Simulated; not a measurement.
# YbBi2Mg2Co4Ta2, RPBE: a self-consistent calculation at fixed positions

Program: an electronic-structure code (development build), plane waves with its own PAW datasets. The cell is a stack of two films. It was generated, and needn't be a real material.

## Input

Lengths are in Å, energies in eV and positions fractional. Keys for the starting density, mixing and convergence are left out.

```yaml
crystal:
  lattice:
    - [4.798211, 0.029484, 0.028571]
    - [2.373571, -4.151199, 0.001022]
    - [0.070336, 0.037703, 12.070118]
  atoms:
    - { symbol: Yb, position: [0.266599, 0.660422, 0.580597] }
    - { symbol: Bi, position: [0.911847, 0.359526, 0.066992] }
    - { symbol: Bi, position: [0.578665, 0.006154, 0.410408] }
    - { symbol: Mg, position: [0.894576, 0.345929, 0.339432] }
    - { symbol: Mg, position: [0.591993, 0.04189, 0.155718] }
    - { symbol: Co, position: [0.557327, 0.124455, 0.924776] }
    - { symbol: Co, position: [0.087243, 0.053993, 0.925835] }
    - { symbol: Co, position: [0.596212, 0.557998, 0.925959] }
    - { symbol: Co, position: [0.499596, 0.867177, 0.774848] }
    - { symbol: Ta, position: [0.793454, 0.217942, 0.726757] }
    - { symbol: Ta, position: [0.09014, 0.554326, 0.802342] }
kpoints:
  mp_grid: { grid: [4, 4, 2], shift: [0.5, 0.5, 0.0] }
magnetization:
  spin_polarized: false
scf:
  occupations: { method: fermi_dirac }
  lower_state_search: "off"
hamiltonian:
  pseudopotentials: { kind: paw }
  xc: rpbe
basis:
  ecutwfc: 420
```

## Result

- Free energy: -82893.3299 eV per cell, -7535.7573 eV per atom (its zero depends on the PAW datasets)
- Energy extrapolated to zero smearing: -82893.0859 eV per cell
- Valence electrons: 168
- k-points at the start of the run: 16
- Spin: not polarised

Electrons near each atom are the smooth valence density's integral over a sphere (radii in Å: Yb 1.40, Bi 1.40, Mg 1.40, Co 1.39, Ta 1.40). The spheres may overlap, only waves up to 11 Å⁻¹ are summed, and the values aren't ionic charges.

| Atom | Electrons |
|---|---|
| Yb 1 | 22.08 |
| Bi 2 | 13.46 |
| Bi 3 | 12.98 |
| Mg 4 | 8.83 |
| Mg 5 | 8.84 |
| Co 6 | 17.04 |
| Co 7 | 17.45 |
| Co 8 | 17.51 |
| Co 9 | 16.98 |
| Ta 10 | 11.15 |
| Ta 11 | 11.20 |

Long-wave Fourier components of the smooth valence density, as its integral over the cell times exp(-iG·r), in electrons:

| h k l | d, Å | Re | Im |
|---|---|---|---|
| 0 0 1 | 12.069 | 30.2 | 44.6 |
| 0 0 2 | 6.035 | 12.0 | 29.8 |
| 1 0 0 | 4.180 | -20.3 | 10.2 |
| 0 1 0 | 4.166 | 10.3 | -5.75 |
| 1 1 0 | 4.136 | 6.87 | -12.8 |
| 0 0 3 | 4.023 | 0.75 | 13.1 |
| 1 0 1 | 3.966 | 13.8 | 9.16 |
| 0 1 -1 | 3.945 | 27.3 | -21.1 |
| 1 0 -1 | 3.933 | -16.6 | 29.5 |
| 0 1 1 | 3.930 | -10.1 | -25.3 |
| 1 1 1 | 3.921 | -4.33 | -5.16 |
| 1 1 -1 | 3.904 | -7.94 | -37.6 |
| 1 0 2 | 3.458 | -16.4 | -19.4 |
| 0 1 -2 | 3.438 | -16.9 | -19.2 |

This state isn't known to be the ground state.
